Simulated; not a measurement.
# Ce4In2, r2SCAN: a self-consistent calculation at fixed positions

Program: an electronic-structure code (development build), plane waves with its own PAW datasets. The cell is a known structure type with other elements put in, at an estimated volume. It was generated, and needn't be a real material.

## Input

Lengths are in Å, energies in eV and positions fractional. Keys for the starting density, mixing and convergence are left out.

```yaml
crystal:
  lattice:
    - [2.757094, 4.775422, 0.0]
    - [-2.757094, 4.775422, 0.0]
    - [0.0, 0.0, 6.890928]
  atoms:
    - { symbol: Ce, position: [0.3333, 0.3334, 0.75] }
    - { symbol: Ce, position: [0.6666, 0.6667, 0.25] }
    - { symbol: In, position: [0.3333, 0.3334, 0.25] }
    - { symbol: In, position: [0.6666, 0.6667, 0.75] }
    - { symbol: Ce, position: [0.0, 0.0, 0.0] }
    - { symbol: Ce, position: [0.0, 0.0, 0.5] }
kpoints:
  mp_grid: { grid: [4, 4, 3], shift: [0.0, 0.0, 0.5] }
magnetization:
  spin_polarized: false
scf:
  occupations: { method: fermi_dirac, width: 0.0781 }
  lower_state_search: standard
hamiltonian:
  pseudopotentials: { kind: paw }
  xc: r2scan
basis:
  ecutwfc: 500
```

## Result

- Free energy: -37583.9352 eV per cell, -6263.9892 eV per atom (its zero depends on the PAW datasets)
- Energy extrapolated to zero smearing: -37583.6904 eV per cell
- Valence electrons: 74
- k-points at the start of the run: 14
- Spin: not polarised

Electrons near each atom are the smooth valence density's integral over a sphere (radii in Å: Ce 1.40, In 1.40). The spheres may overlap, only waves up to 11 Å⁻¹ are summed, and the values aren't ionic charges.

| Atom | Electrons |
|---|---|
| Ce 1 | 9.33 |
| Ce 2 | 9.33 |
| In 3 | 11.57 |
| In 4 | 11.57 |
| Ce 5 | 9.33 |
| Ce 6 | 9.33 |

Long-wave Fourier components of the smooth valence density, as its integral over the cell times exp(-iG·r), in electrons:

| h k l | d, Å | Re | Im |
|---|---|---|---|
| 0 1 0 | 4.775 | -2.42 | 0.01 |
| 1 0 0 | 4.775 | -2.42 | -0.01 |
| 1 1 0 | 4.775 | -2.41 | 0.00 |
| 0 1 1 | 3.925 | -4.80 | 0.00 |
| 0 1 -1 | 3.925 | 4.80 | 0.00 |
| 1 0 1 | 3.925 | -4.80 | 0.00 |
| 1 0 -1 | 3.925 | 4.80 | 0.00 |
| 1 1 1 | 3.925 | 4.80 | 0.00 |
| 1 1 -1 | 3.925 | -4.80 | 0.00 |
| 0 0 2 | 3.446 | -17.1 | 0.00 |
| 0 1 2 | 2.794 | 18.8 | 0.00 |
| 0 1 -2 | 2.794 | 18.8 | 0.00 |
| 1 0 2 | 2.794 | 18.8 | 0.00 |
| 1 0 -2 | 2.794 | 18.8 | 0.00 |

This state isn't known to be the ground state.
